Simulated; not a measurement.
# Lu6Sb2Co, PBE: a self-consistent calculation at fixed positions

Program: an electronic-structure code (development build), plane waves with its own PAW datasets. The cell is a known structure type with other elements put in, then strained and with its atoms displaced. It was generated, and needn't be a real material.

## Input

Lengths are in Å, energies in eV and positions fractional. Keys for the starting density, mixing and convergence are left out.

```yaml
crystal:
  lattice:
    - [8.099981, 0.048162, 0.004455]
    - [-4.008281, 6.981021, 0.042353]
    - [0.002295, 0.026516, 4.147039]
  atoms:
    - { symbol: Lu, position: [0.606735, 0.00447, 0.488912] }
    - { symbol: Lu, position: [0.392905, 0.37587, 0.505092] }
    - { symbol: Lu, position: [0.997154, 0.599222, 0.517571] }
    - { symbol: Sb, position: [0.336989, 0.677108, 0.006301] }
    - { symbol: Sb, position: [0.657733, 0.339115, 0.017862] }
    - { symbol: Lu, position: [0.219616, 0.997378, 0.974166] }
    - { symbol: Lu, position: [0.745779, 0.740133, 0.056327] }
    - { symbol: Lu, position: [0.959255, 0.208874, 0.017933] }
    - { symbol: Co, position: [0.971056, 0.978649, 0.49564] }
kpoints:
  mp_grid: { grid: [3, 3, 4], shift: [0.5, 0.5, 0.0] }
magnetization:
  spin_polarized: false
scf:
  occupations: { method: fermi_dirac }
  lower_state_search: "off"
hamiltonian:
  pseudopotentials: { kind: paw }
  xc: pbe
basis:
  ecutwfc: 420
```

## Result

- Free energy: -106494.2779 eV per cell, -11832.6975 eV per atom (its zero depends on the PAW datasets)
- Energy extrapolated to zero smearing: -106494.1242 eV per cell
- Valence electrons: 197
- k-points at the start of the run: 19
- Spin: not polarised

Electrons near each atom are the smooth valence density's integral over a sphere (radii in Å: Lu 1.40, Sb 1.40, Co 1.39). The spheres may overlap, only waves up to 11 Å⁻¹ are summed, and the values aren't ionic charges.

| Atom | Electrons |
|---|---|
| Lu 1 | 22.82 |
| Lu 2 | 22.78 |
| Lu 3 | 22.77 |
| Sb 4 | 13.21 |
| Sb 5 | 13.30 |
| Lu 6 | 22.88 |
| Lu 7 | 22.96 |
| Lu 8 | 22.91 |
| Co 9 | 16.60 |

Long-wave Fourier components of the smooth valence density, as its integral over the cell times exp(-iG·r), in electrons:

| h k l | d, Å | Re | Im |
|---|---|---|---|
| 1 0 0 | 7.048 | 14.5 | 9.30 |
| 0 1 0 | 7.004 | 18.3 | 0.55 |
| 1 -1 0 | 6.976 | 16.3 | -2.98 |
| 0 0 1 | 4.147 | 6.31 | -6.63 |
| 1 1 0 | 4.066 | 0.55 | 8.98 |
| 2 -1 0 | 4.050 | -14.9 | -4.84 |
| 1 -2 0 | 4.025 | -4.61 | 12.8 |
| 0 1 1 | 3.588 | 11.6 | 1.29 |
| 1 0 1 | 3.586 | 19.4 | 2.95 |
| 1 -1 -1 | 3.573 | 2.57 | 6.18 |
| 1 0 -1 | 3.563 | -4.34 | -0.61 |
| 1 -1 1 | 3.556 | 15.1 | -5.20 |
| 0 1 -1 | 3.549 | 5.49 | 1.56 |
| 2 0 0 | 3.524 | 11.3 | 6.48 |

This state isn't known to be the ground state.
